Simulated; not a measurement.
# F4Ta, a composed functional: a self-consistent calculation at fixed positions

Program: an electronic-structure code (development build), plane waves with its own PAW datasets. The cell is a crystal's, with a point defect. It was generated, and needn't be a real material.

## Input

Lengths are in Å, energies in eV and positions fractional. Keys for the starting density, mixing and convergence are left out.

```yaml
crystal:
  lattice:
    - [0.013787, 4.042294, -0.013549]
    - [4.075958, 0.013787, -0.013234]
    - [2.058042, 2.041523, -4.05225]
  atoms:
    - { symbol: F, position: [0.050602, 0.046033, 0.963387] }
    - { symbol: F, position: [0.474641, 0.992572, 0.034502] }
    - { symbol: Ta, position: [0.006991, 0.494468, 0.001436] }
    - { symbol: F, position: [0.159708, 0.171662, 0.607407] }
    - { symbol: F, position: [0.762406, 0.724589, 0.479764] }
kpoints:
  mp_grid: { grid: [5, 5, 5], shift: [0.5, 0.0, 0.5] }
magnetization:
  spin_polarized: false
scf:
  occupations: { method: cold, width: 0.0253 }
  lower_state_search: "off"
hamiltonian:
  pseudopotentials: { kind: paw }
  xc: { exchange: { slater: 0.26, b88: 0.74 }, correlation: pbe }
basis:
  ecutwfc: 420
```

## Result

- Free energy: -13073.9569 eV per cell, -2614.7914 eV per atom (its zero depends on the PAW datasets)
- Energy extrapolated to zero smearing: -13073.9569 eV per cell
- Valence electrons: 41
- k-points at the start of the run: 63
- Spin: not polarised

Electrons near each atom are the smooth valence density's integral over a sphere (radii in Å: F 0.96, Ta 1.40). The spheres may overlap, only waves up to 11 Å⁻¹ are summed, and the values aren't ionic charges.

| Atom | Electrons |
|---|---|
| F 1 | 6.92 |
| F 2 | 6.62 |
| Ta 3 | 10.61 |
| F 4 | 6.72 |
| F 5 | 6.56 |

Long-wave Fourier components of the smooth valence density, as its integral over the cell times exp(-iG·r), in electrons:

| h k l | d, Å | Re | Im |
|---|---|---|---|
| 0 0 1 | 4.039 | 9.21 | 2.92 |
| 0 1 1 | 3.648 | 6.82 | -1.55 |
| 0 1 0 | 3.629 | 5.78 | -0.98 |
| 1 0 1 | 3.624 | 8.15 | -0.67 |
| 1 0 0 | 3.605 | 10.7 | -2.09 |
| 1 1 1 | 2.880 | 3.50 | 1.35 |
| 1 -1 0 | 2.860 | 4.29 | -1.05 |
| 1 1 2 | 2.355 | -13.5 | 0.19 |
| 1 1 0 | 2.334 | -12.2 | -7.83 |
| 1 -1 1 | 2.334 | -13.0 | 4.88 |
| 1 -1 -1 | 2.334 | -12.2 | -3.68 |
| 0 1 2 | 2.253 | -1.14 | 0.03 |
| 1 0 2 | 2.248 | 0.65 | 2.72 |
| 0 1 -1 | 2.240 | -0.25 | -3.90 |

This state isn't known to be the ground state.
